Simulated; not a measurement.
# NaFeO2, a composed functional: a self-consistent calculation at fixed positions

Program: an electronic-structure code (development build), plane waves with its own PAW datasets. The cell matches entry 1010644 of the Crystallography Open Database, at 1.003 times its volume per atom.

## Input

Lengths are in Å, energies in eV and positions fractional. Keys for the starting density, mixing and convergence are left out.

```yaml
crystal:
  lattice:
    - [5.59545353, 0.0, 0.0]
    - [4.77955833, 2.90944565, 0.0]
    - [4.77955833, 1.34032633, 2.58232683]
  atoms:
    - { symbol: Na, position: [0.0, 0.0, 0.0] }
    - { symbol: Fe, position: [0.5, 0.5, 0.5] }
    - { symbol: O, position: [0.222, 0.222, 0.222] }
    - { symbol: O, position: [0.778, 0.778, 0.778] }
kpoints:
  mp_grid: { grid: [7, 7, 7], shift: [0.0, 0.0, 0.0] }
magnetization:
  spin_polarized: false
scf:
  occupations: { method: fermi_dirac }
  lower_state_search: "off"
hamiltonian:
  pseudopotentials: { kind: paw }
  xc: { exchange: slater, correlation: pbe }
basis:
  ecutwfc: 420
```

## Result

- Free energy: -6942.4034 eV per cell, -1735.6008 eV per atom (its zero depends on the PAW datasets)
- Energy extrapolated to zero smearing: -6942.3304 eV per cell
- Valence electrons: 37
- k-points at the start of the run: 44
- Spin: not polarised

Electrons near each atom are the smooth valence density's integral over a sphere (radii in Å: Na 1.40, Fe 1.40, O 0.95). The spheres may overlap, only waves up to 11 Å⁻¹ are summed, and the values aren't ionic charges.

| Atom | Electrons |
|---|---|
| Na 1 | 8.41 |
| Fe 2 | 16.71 |
| O 3 | 5.61 |
| O 4 | 5.61 |

Long-wave Fourier components of the smooth valence density, as its integral over the cell times exp(-iG·r), in electrons:

| h k l | d, Å | Re | Im |
|---|---|---|---|
| 1 1 1 | 5.316 | -11.7 | 0.00 |
| 2 2 2 | 2.658 | 12.7 | 0.00 |
| 0 0 1 | 2.582 | -2.75 | 0.00 |
| 0 1 0 | 2.582 | -2.75 | 0.00 |
| 1 0 0 | 2.582 | -2.75 | 0.00 |
| 1 1 0 | 2.486 | 9.03 | 0.00 |
| 0 1 1 | 2.486 | 9.03 | 0.00 |
| 1 0 1 | 2.486 | 9.03 | 0.00 |
| 1 2 1 | 2.188 | 19.8 | 0.00 |
| 1 1 2 | 2.188 | 19.8 | 0.00 |
| 2 1 1 | 2.188 | 19.8 | 0.00 |
| 2 2 1 | 2.023 | 1.45 | 0.00 |
| 1 2 2 | 2.023 | 1.45 | 0.00 |
| 2 1 2 | 2.023 | 1.45 | 0.00 |

This state isn't known to be the ground state.
